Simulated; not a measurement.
# Tl3Er3Pd3, a composed functional: a self-consistent calculation at fixed positions

Program: an electronic-structure code (development build), plane waves with its own PAW datasets. The cell is strained, with displaced atoms. It was generated, and needn't be a real material.

## Input

Lengths are in Å, energies in eV and positions fractional. Keys for the starting density, mixing and convergence are left out.

```yaml
crystal:
  lattice:
    - [7.793786, -0.038434, 0.106453]
    - [-3.930178, 6.743928, -0.01755]
    - [0.051035, 0.01975, 3.835417]
  atoms:
    - { symbol: Tl, position: [0.257188, 0.022137, 0.985303] }
    - { symbol: Tl, position: [0.752113, 0.750064, 0.998432] }
    - { symbol: Tl, position: [0.005904, 0.238017, 0.00247] }
    - { symbol: Er, position: [0.585876, 0.004582, 0.504648] }
    - { symbol: Er, position: [0.406795, 0.402797, 0.495704] }
    - { symbol: Er, position: [0.00653, 0.589098, 0.484833] }
    - { symbol: Pd, position: [0.336943, 0.665218, 0.998247] }
    - { symbol: Pd, position: [0.669216, 0.34062, 0.009152] }
    - { symbol: Pd, position: [0.002208, 0.002274, 0.509251] }
kpoints:
  mp_grid: { grid: [3, 3, 5], shift: [0.0, 0.0, 0.5] }
magnetization:
  spin_polarized: false
scf:
  occupations: { method: fermi_dirac }
  lower_state_search: "off"
hamiltonian:
  pseudopotentials: { kind: paw }
  xc: { exchange: rpbe, correlation: lda }
basis:
  ecutwfc: 420
```

## Result

- Free energy: -92296.6076 eV per cell, -10255.1786 eV per atom (its zero depends on the PAW datasets)
- Energy extrapolated to zero smearing: -92295.7614 eV per cell
- Valence electrons: 159
- k-points at the start of the run: 23
- Spin: not polarised

Electrons near each atom are the smooth valence density's integral over a sphere (radii in Å: Tl 1.40, Er 1.40, Pd 1.40). The spheres may overlap, only waves up to 11 Å⁻¹ are summed, and the values aren't ionic charges.

| Atom | Electrons |
|---|---|
| Tl 1 | 11.52 |
| Tl 2 | 11.48 |
| Tl 3 | 11.52 |
| Er 4 | 20.03 |
| Er 5 | 20.06 |
| Er 6 | 20.02 |
| Pd 7 | 17.35 |
| Pd 8 | 17.37 |
| Pd 9 | 17.58 |

Long-wave Fourier components of the smooth valence density, as its integral over the cell times exp(-iG·r), in electrons:

| h k l | d, Å | Re | Im |
|---|---|---|---|
| 1 -1 0 | 6.771 | -0.25 | -0.78 |
| 0 1 0 | 6.724 | -2.02 | -2.87 |
| 1 0 0 | 6.712 | -2.96 | -1.91 |
| 1 -2 0 | 3.903 | 14.4 | 17.6 |
| 2 -1 0 | 3.896 | 13.5 | -15.0 |
| 1 1 0 | 3.869 | 9.62 | 15.4 |
| 0 0 1 | 3.834 | -10.1 | -0.65 |
| 2 -2 0 | 3.386 | 23.0 | -0.55 |
| 1 0 1 | 3.371 | -6.30 | 0.76 |
| 1 -1 1 | 3.363 | -4.86 | 2.04 |
| 0 2 0 | 3.362 | 20.9 | -3.51 |
| 2 0 0 | 3.356 | 21.4 | -0.17 |
| 0 1 1 | 3.346 | -7.74 | 4.38 |
| 0 1 -1 | 3.316 | -7.18 | -3.26 |

This state isn't known to be the ground state.
